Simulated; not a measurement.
# Nb4Ir4Ge4, r2SCAN: a self-consistent calculation at fixed positions

Program: an electronic-structure code (development build), plane waves with its own PAW datasets. The cell is strained, with displaced atoms. It was generated, and needn't be a real material.

## Input

Lengths are in Å, energies in eV and positions fractional. Keys for the starting density, mixing and convergence are left out.

```yaml
crystal:
  lattice:
    - [6.190991, -0.058519, -0.029217]
    - [-0.035286, 3.864941, -0.089783]
    - [-0.033546, -0.170959, 7.515966]
  atoms:
    - { symbol: Nb, position: [0.9776, 0.222697, 0.676979] }
    - { symbol: Nb, position: [0.546164, 0.73348, 0.178575] }
    - { symbol: Nb, position: [0.45221, 0.245546, 0.803092] }
    - { symbol: Nb, position: [0.985145, 0.754291, 0.332952] }
    - { symbol: Ir, position: [0.342098, 0.255024, 0.43947] }
    - { symbol: Ir, position: [0.121033, 0.747478, 0.921975] }
    - { symbol: Ir, position: [0.846534, 0.221296, 0.05674] }
    - { symbol: Ir, position: [0.665998, 0.717405, 0.555441] }
    - { symbol: Ge, position: [0.727423, 0.255391, 0.369571] }
    - { symbol: Ge, position: [0.764303, 0.68226, 0.857024] }
    - { symbol: Ge, position: [0.280835, 0.292549, 0.122771] }
    - { symbol: Ge, position: [0.259508, 0.719865, 0.614503] }
kpoints:
  mp_grid: { grid: [3, 5, 3], shift: [0.5, 0.0, 0.0] }
magnetization:
  spin_polarized: false
scf:
  occupations: { method: fermi_dirac }
  lower_state_search: "off"
hamiltonian:
  pseudopotentials: { kind: paw }
  xc: r2scan
basis:
  ecutwfc: 500
```

## Result

- Free energy: -83264.5761 eV per cell, -6938.7147 eV per atom (its zero depends on the PAW datasets)
- Energy extrapolated to zero smearing: -83264.4901 eV per cell
- Valence electrons: 176
- k-points at the start of the run: 23
- Spin: not polarised

Electrons near each atom are the smooth valence density's integral over a sphere (radii in Å: Nb 1.40, Ir 1.40, Ge 1.40). The spheres may overlap, only waves up to 11 Å⁻¹ are summed, and the values aren't ionic charges.

| Atom | Electrons |
|---|---|
| Nb 1 | 11.49 |
| Nb 2 | 11.51 |
| Nb 3 | 11.42 |
| Nb 4 | 11.47 |
| Ir 5 | 16.47 |
| Ir 6 | 16.37 |
| Ir 7 | 16.30 |
| Ir 8 | 16.58 |
| Ge 9 | 14.12 |
| Ge 10 | 14.05 |
| Ge 11 | 13.59 |
| Ge 12 | 13.97 |

Long-wave Fourier components of the smooth valence density, as the integral over the cell of the density times exp(-iG·r), in electrons:

| h k l | d, Å | Re | Im |
|---|---|---|---|
| 0 0 1 | 7.510 | -4.06 | 2.45 |
| 1 0 0 | 6.190 | 0.63 | 4.91 |
| 1 0 -1 | 4.800 | 9.77 | -4.56 |
| 1 0 1 | 4.754 | 17.7 | 6.25 |
| 0 1 0 | 3.861 | -9.75 | -0.76 |
| 0 0 2 | 3.755 | 11.1 | 1.73 |
| 0 1 -1 | 3.500 | 18.3 | 0.08 |
| 0 1 1 | 3.371 | -17.7 | -3.88 |
| 1 -1 0 | 3.304 | 9.63 | -6.08 |
| 1 1 0 | 3.249 | -0.20 | 6.08 |
| 1 0 -2 | 3.224 | 14.5 | -7.58 |
| 1 0 2 | 3.196 | -10.4 | 3.61 |
| 2 0 0 | 3.095 | -25.3 | 7.16 |
| 1 -1 1 | 3.063 | 1.33 | -1.28 |

This state isn't known to be the ground state.
